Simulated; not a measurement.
# BiAgCs2Br6, r2SCAN: a self-consistent calculation at fixed positions

Program: an electronic-structure code (development build), plane waves with its own PAW datasets. The cell is a known structure type with other elements put in, then strained and with its atoms displaced. It was generated, and needn't be a real material.

## Input

Lengths are in Å, energies in eV and positions fractional. Keys for the starting density, mixing and convergence are left out.

```yaml
crystal:
  lattice:
    - [-0.313252, 5.459381, 5.513203]
    - [5.216572, -0.177254, 5.377205]
    - [5.180859, 5.28767, -0.141541]
  atoms:
    - { symbol: Bi, position: [0.996685, 0.996999, 0.006307] }
    - { symbol: Ag, position: [0.496022, 0.491515, 0.510015] }
    - { symbol: Cs, position: [0.740518, 0.765119, 0.745893] }
    - { symbol: Cs, position: [0.251664, 0.244695, 0.248659] }
    - { symbol: Br, position: [0.753675, 0.759544, 0.235837] }
    - { symbol: Br, position: [0.247092, 0.245219, 0.748125] }
    - { symbol: Br, position: [0.2529, 0.741977, 0.752827] }
    - { symbol: Br, position: [0.750862, 0.251597, 0.248813] }
    - { symbol: Br, position: [0.747853, 0.249637, 0.75903] }
    - { symbol: Br, position: [0.244196, 0.738222, 0.247663] }
kpoints:
  mp_grid: { grid: [3, 3, 3], shift: [0.5, 0.0, 0.5] }
magnetization:
  spin_polarized: false
scf:
  occupations: { method: fermi_dirac }
  lower_state_search: "off"
hamiltonian:
  pseudopotentials: { kind: paw }
  xc: r2scan
basis:
  ecutwfc: 500
```

## Result

- Free energy: -48156.1928 eV per cell, -4815.6193 eV per atom (its zero depends on the PAW datasets)
- Energy extrapolated to zero smearing: -48156.1927 eV per cell
- Valence electrons: 94
- k-points at the start of the run: 14
- Spin: not polarised

Electrons near each atom are the smooth valence density's integral over a sphere (radii in Å: Bi 1.40, Ag 1.40, Cs 1.40, Br 1.40). The spheres may overlap, only waves up to 11 Å⁻¹ are summed, and the values aren't ionic charges.

| Atom | Electrons |
|---|---|
| Bi 1 | 12.78 |
| Ag 2 | 17.98 |
| Cs 3 | 6.68 |
| Cs 4 | 6.68 |
| Br 5 | 6.17 |
| Br 6 | 6.17 |
| Br 7 | 6.18 |
| Br 8 | 6.19 |
| Br 9 | 6.17 |
| Br 10 | 6.17 |

Long-wave Fourier components of the smooth valence density, as its integral over the cell times exp(-iG·r), in electrons:

| h k l | d, Å | Re | Im |
|---|---|---|---|
| 1 0 0 | 6.526 | -4.76 | -0.20 |
| 0 1 0 | 6.312 | -3.98 | -0.74 |
| 0 0 1 | 6.252 | -3.71 | 0.64 |
| 1 1 1 | 6.037 | -3.78 | -0.21 |
| 1 1 0 | 5.511 | 26.9 | 2.81 |
| 1 0 1 | 5.454 | 26.9 | -1.07 |
| 0 1 1 | 5.342 | 26.7 | 0.17 |
| 1 -1 0 | 3.946 | 25.1 | 0.60 |
| 1 0 -1 | 3.937 | 25.1 | 2.86 |
| 0 1 -1 | 3.883 | 24.8 | 2.10 |
| 2 1 1 | 3.869 | 24.9 | 0.22 |
| 1 2 1 | 3.741 | 24.3 | 1.30 |
| 1 1 2 | 3.699 | 24.2 | -0.31 |
| 2 1 0 | 3.376 | -4.89 | -0.83 |

This state isn't known to be the ground state.
